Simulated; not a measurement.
# Mn3Pt9, r2SCAN: a self-consistent calculation at fixed positions

Program: an electronic-structure code (development build), plane waves with its own PAW datasets. The cell is a slab in vacuum. It was generated, and needn't be a real material.

## Input

Lengths are in Å, energies in eV and positions fractional. Keys for the starting density, mixing and convergence are left out.

```yaml
crystal:
  lattice:
    - [3.869335, 0.0, 0.0]
    - [-0.013528, -3.888321, 0.0]
    - [0.0, 0.0, 22.993667]
  atoms:
    - { symbol: Mn, position: [0.002835, 0.020539, 0.118304] }
    - { symbol: Mn, position: [0.018289, 0.001834, 0.303831] }
    - { symbol: Mn, position: [0.996101, 0.867542, 0.474825] }
    - { symbol: Pt, position: [0.529186, 0.421407, 0.137619] }
    - { symbol: Pt, position: [0.560987, 0.501126, 0.301374] }
    - { symbol: Pt, position: [0.474138, 0.51053, 0.455434] }
    - { symbol: Pt, position: [0.446564, 0.075151, 0.049012] }
    - { symbol: Pt, position: [0.56998, 0.965487, 0.21347] }
    - { symbol: Pt, position: [0.530024, 0.033932, 0.371735] }
    - { symbol: Pt, position: [0.056296, 0.438117, 0.051248] }
    - { symbol: Pt, position: [0.007507, 0.41776, 0.23843] }
    - { symbol: Pt, position: [0.037382, 0.530504, 0.398241] }
kpoints:
  mp_grid: { grid: [5, 5, 1], shift: [0.0, 0.5, 0.0] }
magnetization:
  spin_polarized: false
scf:
  occupations: { method: fermi_dirac }
  lower_state_search: "off"
hamiltonian:
  pseudopotentials: { kind: paw }
  xc: r2scan
basis:
  ecutwfc: 500
```

## Result

- Free energy: -124527.1046 eV per cell, -10377.2587 eV per atom (its zero depends on the PAW datasets)
- Energy extrapolated to zero smearing: -124526.7325 eV per cell
- Valence electrons: 207
- k-points at the start of the run: 13
- Spin: not polarised

Electrons near each atom are the smooth valence density's integral over a sphere (radii in Å: Mn 1.40, Pt 1.40). The spheres may overlap, only waves up to 11 Å⁻¹ are summed, and the values aren't ionic charges.

| Atom | Electrons |
|---|---|
| Mn 1 | 14.98 |
| Mn 2 | 15.09 |
| Mn 3 | 14.68 |
| Pt 4 | 17.25 |
| Pt 5 | 17.57 |
| Pt 6 | 17.60 |
| Pt 7 | 17.69 |
| Pt 8 | 17.21 |
| Pt 9 | 17.35 |
| Pt 10 | 17.67 |
| Pt 11 | 17.53 |
| Pt 12 | 17.73 |

Long-wave Fourier components of the smooth valence density, as its integral over the cell times exp(-iG·r), in electrons:

| h k l | d, Å | Re | Im |
|---|---|---|---|
| 0 0 1 | 22.994 | -7.29 | -132 |
| 0 0 2 | 11.497 | 1.40 | 4.98 |
| 0 0 3 | 7.665 | 2.60 | -46.0 |
| 0 0 4 | 5.748 | 2.12 | -8.91 |
| 0 0 5 | 4.599 | -12.8 | -36.8 |
| 0 1 0 | 3.888 | -5.43 | -13.1 |
| 1 0 0 | 3.869 | -1.73 | -0.59 |
| 0 1 1 | 3.834 | -2.43 | -22.9 |
| 0 1 -1 | 3.834 | 21.1 | -26.9 |
| 0 0 6 | 3.832 | -12.7 | 4.13 |
| 1 0 1 | 3.816 | 4.52 | -0.41 |
| 1 0 -1 | 3.816 | -8.49 | -8.24 |
| 0 1 2 | 3.683 | -20.3 | -2.24 |
| 0 1 -2 | 3.683 | 12.1 | 13.7 |

This state isn't known to be the ground state.
